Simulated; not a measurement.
# Au2Ag2Te4, PBE0: a self-consistent calculation at fixed positions

Program: an electronic-structure code (development build), plane waves with its own PAW datasets. The cell matches entry 9003557 of the Crystallography Open Database, at 1.041 times its volume per atom.

## Input

Lengths are in Å, energies in eV and positions fractional. Keys for the starting density, mixing and convergence are left out.

```yaml
crystal:
  lattice:
    - [5.192625, 0.0, 0.0]
    - [0.0, 4.478183, 0.0]
    - [0.00526, 0.0, 7.536602]
  atoms:
    - { symbol: Au, position: [0.0, 0.0, 0.0] }
    - { symbol: Au, position: [0.0, 0.0, 0.5] }
    - { symbol: Ag, position: [0.5, 0.5, 0.0] }
    - { symbol: Ag, position: [0.5, 0.5, 0.5] }
    - { symbol: Te, position: [0.6277, 0.0, 0.2509] }
    - { symbol: Te, position: [0.3723, 0.0, 0.7491] }
    - { symbol: Te, position: [0.1089, 0.5, 0.2582] }
    - { symbol: Te, position: [0.8911, 0.5, 0.7418] }
kpoints:
  mp_grid: { grid: [2, 3, 2], shift: [0, 0, 0] }
magnetization:
  spin_polarized: false
scf:
  occupations: { method: gaussian, width: 0.0116 }
hamiltonian:
  pseudopotentials: { kind: paw }
  xc: pbe0
basis:
  ecutwfc: 420
```

## Result

The hybrid ran on the mesh above. Its free energy and density were then corrected to a 4×4×3 mesh, by adding the change that a PBE run showed between the two meshes.

- Free energy: -69417.1028 eV per cell, -8677.1378 eV per atom (its zero depends on the PAW datasets)
- Valence electrons: 140
- k-points at the start of the run: 8
- Spin: not polarised

Electrons near each atom are the smooth valence density's integral over a sphere (radii in Å: Au 1.40, Ag 1.40, Te 1.40). The spheres may overlap, only waves up to 11 Å⁻¹ are summed, and the values aren't ionic charges.

| Atom | Electrons |
|---|---|
| Au 1 | 17.89 |
| Au 2 | 17.92 |
| Ag 3 | 18.06 |
| Ag 4 | 18.12 |
| Te 5 | 14.11 |
| Te 6 | 14.11 |
| Te 7 | 14.08 |
| Te 8 | 14.08 |

Long-wave Fourier components of the smooth valence density, as its integral over the cell times exp(-iG·r), in electrons:

| h k l | d, Å | Re | Im |
|---|---|---|---|
| 0 0 1 | 7.537 | -1.64 | 0.00 |
| 1 0 0 | 5.193 | 1.33 | 0.00 |
| 0 1 0 | 4.478 | -1.06 | 0.00 |
| 1 0 1 | 4.277 | 1.23 | 0.00 |
| 1 0 -1 | 4.275 | -2.90 | 0.00 |
| 0 1 1 | 3.850 | 1.03 | 0.00 |
| 0 1 -1 | 3.850 | 1.03 | 0.00 |
| 0 0 2 | 3.768 | 12.5 | 0.00 |
| 1 1 0 | 3.391 | 22.9 | 0.00 |
| 1 -1 0 | 3.391 | 22.9 | 0.00 |
| 1 1 1 | 3.093 | 26.8 | 0.00 |
| 1 -1 1 | 3.093 | 26.8 | 0.00 |
| 1 1 -1 | 3.092 | -25.1 | 0.00 |
| 1 -1 -1 | 3.092 | -25.1 | 0.00 |

This state isn't known to be the ground state.
